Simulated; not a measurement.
# K2NaF6Mo, PBE: a self-consistent calculation at fixed positions

Program: an electronic-structure code (development build), plane waves with its own PAW datasets. The cell is strained, with displaced atoms. It was generated, and needn't be a real material.

## Input

Lengths are in Å, energies in eV and positions fractional. Keys for the starting density, mixing and convergence are left out.

```yaml
crystal:
  lattice:
    - [-0.014, 4.372912, 4.156774]
    - [4.194092, 0.019146, 4.123628]
    - [4.344785, 4.490459, -0.131547]
  atoms:
    - { symbol: K, position: [0.25518, 0.249609, 0.259262] }
    - { symbol: K, position: [0.740144, 0.765312, 0.74651] }
    - { symbol: Na, position: [0.48431, 0.532752, 0.485608] }
    - { symbol: F, position: [0.788494, 0.232562, 0.255968] }
    - { symbol: F, position: [0.231196, 0.785189, 0.2304] }
    - { symbol: F, position: [0.226923, 0.752169, 0.785723] }
    - { symbol: F, position: [0.75124, 0.225682, 0.796126] }
    - { symbol: F, position: [0.227504, 0.199989, 0.779273] }
    - { symbol: F, position: [0.742845, 0.716977, 0.263047] }
    - { symbol: Mo, position: [0.019848, 0.005968, 0.985665] }
kpoints:
  mp_grid: { grid: [4, 4, 4], shift: [0.5, 0.0, 0.5] }
magnetization:
  spin_polarized: false
scf:
  occupations: { method: fermi_dirac }
  lower_state_search: "off"
hamiltonian:
  pseudopotentials: { kind: paw }
  xc: pbe
basis:
  ecutwfc: 420
```

## Result

- Free energy: -14374.3794 eV per cell, -1437.4379 eV per atom (its zero depends on the PAW datasets)
- Energy extrapolated to zero smearing: -14374.1866 eV per cell
- Valence electrons: 83
- k-points at the start of the run: 32
- Spin: not polarised

Electrons near each atom are the smooth valence density's integral over a sphere (radii in Å: K 1.40, Na 1.40, F 0.96, Mo 1.40). The spheres may overlap, only waves up to 11 Å⁻¹ are summed, and the values aren't ionic charges.

| Atom | Electrons |
|---|---|
| K 1 | 7.80 |
| K 2 | 7.80 |
| Na 3 | 8.75 |
| F 4 | 6.70 |
| F 5 | 6.73 |
| F 6 | 6.76 |
| F 7 | 6.71 |
| F 8 | 6.91 |
| F 9 | 6.71 |
| Mo 10 | 13.64 |

Long-wave Fourier components of the smooth valence density, as the integral over the cell of the density times exp(-iG·r), in electrons:

| h k l | d, Å | Re | Im |
|---|---|---|---|
| 0 0 1 | 5.118 | 7.11 | -0.41 |
| 1 0 0 | 4.939 | 6.25 | -1.88 |
| 1 1 1 | 4.910 | 4.66 | -0.38 |
| 0 1 0 | 4.883 | 7.66 | 1.40 |
| 1 0 1 | 4.420 | 17.4 | -1.33 |
| 0 1 1 | 4.272 | 17.2 | 1.67 |
| 1 1 0 | 4.203 | 17.8 | -6.10 |
| 1 1 2 | 3.120 | 14.8 | 5.42 |
| 0 1 -1 | 3.079 | 15.0 | -6.09 |
| 1 0 -1 | 3.055 | 14.1 | -3.15 |
| 1 -1 0 | 3.026 | 13.7 | 0.20 |
| 2 1 1 | 3.013 | 13.5 | -6.61 |
| 1 2 1 | 2.940 | 14.1 | -8.46 |
| 1 0 2 | 2.694 | -2.35 | -0.95 |

This state isn't known to be the ground state.
